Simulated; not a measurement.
# BaSnAg2Se4, r2SCAN: a self-consistent calculation at fixed positions

Program: an electronic-structure code (development build), plane waves with its own PAW datasets. The cell is a known structure type with other elements put in, at an estimated volume, with no exact symmetry. It was generated, and needn't be a real material.

## Input

Lengths are in Å, energies in eV and positions fractional. Keys for the starting density, mixing and convergence are left out.

```yaml
crystal:
  lattice:
    - [-3.58754066, 4.2694431, 3.56677161]
    - [3.78732787, -4.16621031, 3.65226093]
    - [3.56640811, 4.14765586, -3.44451518]
  atoms:
    - { symbol: Ba, position: [0.048538, 0.039881, 0.003749] }
    - { symbol: Sn, position: [0.443563, 0.011692, 0.548656] }
    - { symbol: Ag, position: [0.26819, 0.530472, 0.744335] }
    - { symbol: Ag, position: [0.775516, 0.533461, 0.2854] }
    - { symbol: Se, position: [0.518189, 0.351598, 0.51638] }
    - { symbol: Se, position: [0.880696, 0.990469, 0.504585] }
    - { symbol: Se, position: [0.571812, 0.987514, 0.835433] }
    - { symbol: Se, position: [0.139263, 0.618059, 0.173109] }
kpoints:
  mp_grid: { grid: [3, 4, 3], shift: [0.5, 0.0, 0.0] }
magnetization:
  spin_polarized: false
scf:
  occupations: { method: fermi_dirac }
  lower_state_search: "off"
hamiltonian:
  pseudopotentials: { kind: paw }
  xc: r2scan
basis:
  ecutwfc: 500
```

## Result

- Free energy: -49124.8965 eV per cell, -6140.6121 eV per atom (its zero depends on the PAW datasets)
- Energy extrapolated to zero smearing: -49124.8962 eV per cell
- Valence electrons: 126
- k-points at the start of the run: 19
- Spin: not polarised

Electrons near each atom are the smooth valence density's integral over a sphere (radii in Å: Ba 1.40, Sn 1.40, Ag 1.40, Se 1.40). The spheres may overlap, only waves up to 11 Å⁻¹ are summed, and the values aren't ionic charges.

| Atom | Electrons |
|---|---|
| Ba 1 | 7.35 |
| Sn 2 | 13.03 |
| Ag 3 | 17.91 |
| Ag 4 | 18.05 |
| Se 5 | 15.33 |
| Se 6 | 15.07 |
| Se 7 | 15.75 |
| Se 8 | 15.16 |

Long-wave Fourier components of the smooth valence density, as the integral over the cell of the density times exp(-iG·r), in electrons:

| h k l | d, Å | Re | Im |
|---|---|---|---|
| 1 0 0 | 5.554 | -10.7 | 0.48 |
| 1 -1 0 | 5.551 | -12.2 | 0.73 |
| 0 0 1 | 5.516 | -22.9 | 5.08 |
| 0 1 -1 | 5.397 | -12.6 | -9.90 |
| 0 1 0 | 5.295 | -5.21 | 4.25 |
| 1 0 -1 | 5.006 | -1.08 | 13.1 |
| 1 -1 1 | 4.207 | -46.2 | 11.5 |
| 1 -1 -1 | 3.672 | 16.0 | 14.6 |
| 1 1 -1 | 3.604 | 11.0 | -4.69 |
| 1 0 1 | 3.321 | 26.9 | -34.4 |
| 1 -2 1 | 3.267 | 22.9 | -19.8 |
| 2 -1 0 | 3.260 | 33.8 | 24.8 |
| 0 1 -2 | 3.183 | 36.8 | -27.4 |
| 0 1 1 | 3.120 | 3.41 | 30.0 |

This state isn't known to be the ground state.
